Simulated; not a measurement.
# YCr2O6, r2SCAN: a self-consistent calculation at fixed positions

Program: an electronic-structure code (development build), plane waves with its own PAW datasets. The cell is a known structure type with other elements put in, at an estimated volume. It was generated, and needn't be a real material.

## Input

Lengths are in Å, energies in eV and positions fractional. Keys for the starting density, mixing and convergence are left out.

```yaml
crystal:
  lattice:
    - [5.091105, 0.0, 0.0]
    - [-2.545552, 4.409029, 0.0]
    - [0.0, 0.0, 4.715648]
  atoms:
    - { symbol: "Y", position: [0.0, 0.0, 0.0] }
    - { symbol: Cr, position: [0.3333, 0.6667, 0.5] }
    - { symbol: Cr, position: [0.6667, 0.3333, 0.5] }
    - { symbol: O, position: [0.341, 0.0, 0.2664] }
    - { symbol: O, position: [0.0, 0.341, 0.2664] }
    - { symbol: O, position: [0.659, 0.659, 0.2664] }
    - { symbol: O, position: [0.0, 0.659, 0.7336] }
    - { symbol: O, position: [0.659, 0.0, 0.7336] }
    - { symbol: O, position: [0.341, 0.341, 0.7336] }
kpoints:
  mp_grid: { grid: [4, 4, 4], shift: [0.0, 0.0, 0.0] }
magnetization:
  spin_polarized: false
scf:
  occupations: { method: fermi_dirac }
  lower_state_search: "off"
hamiltonian:
  pseudopotentials: { kind: paw }
  xc: r2scan
basis:
  ecutwfc: 500
```

## Result

- Free energy: -14039.6376 eV per cell, -1559.9597 eV per atom (its zero depends on the PAW datasets)
- Energy extrapolated to zero smearing: -14039.4641 eV per cell
- Valence electrons: 75
- k-points at the start of the run: 24
- Spin: not polarised

Electrons near each atom are the smooth valence density's integral over a sphere (radii in Å: Y 1.40, Cr 1.40, O 0.95). The spheres may overlap, only waves up to 11 Å⁻¹ are summed, and the values aren't ionic charges.

| Atom | Electrons |
|---|---|
| Y 1 | 9.32 |
| Cr 2 | 13.80 |
| Cr 3 | 13.80 |
| O 4 | 5.66 |
| O 5 | 5.66 |
| O 6 | 5.66 |
| O 7 | 5.66 |
| O 8 | 5.66 |
| O 9 | 5.66 |

Long-wave Fourier components of the smooth valence density, as its integral over the cell times exp(-iG·r), in electrons:

| h k l | d, Å | Re | Im |
|---|---|---|---|
| 0 0 1 | 4.716 | -18.3 | 0.00 |
| 0 1 0 | 4.409 | -4.59 | 0.00 |
| 1 0 0 | 4.409 | -4.59 | 0.00 |
| 1 -1 0 | 4.409 | -4.61 | 0.00 |
| 0 1 1 | 3.221 | 15.2 | 0.00 |
| 0 1 -1 | 3.221 | 15.2 | 0.00 |
| 1 0 1 | 3.221 | 15.2 | 0.00 |
| 1 0 -1 | 3.221 | 15.2 | 0.00 |
| 1 -1 1 | 3.221 | 15.3 | 0.00 |
| 1 -1 -1 | 3.221 | 15.3 | 0.00 |
| 1 1 0 | 2.546 | 8.79 | 0.00 |
| 1 -2 0 | 2.546 | 8.79 | 0.00 |
| 2 -1 0 | 2.546 | 8.79 | 0.00 |
| 0 0 2 | 2.358 | -2.35 | 0.00 |

This state isn't known to be the ground state.
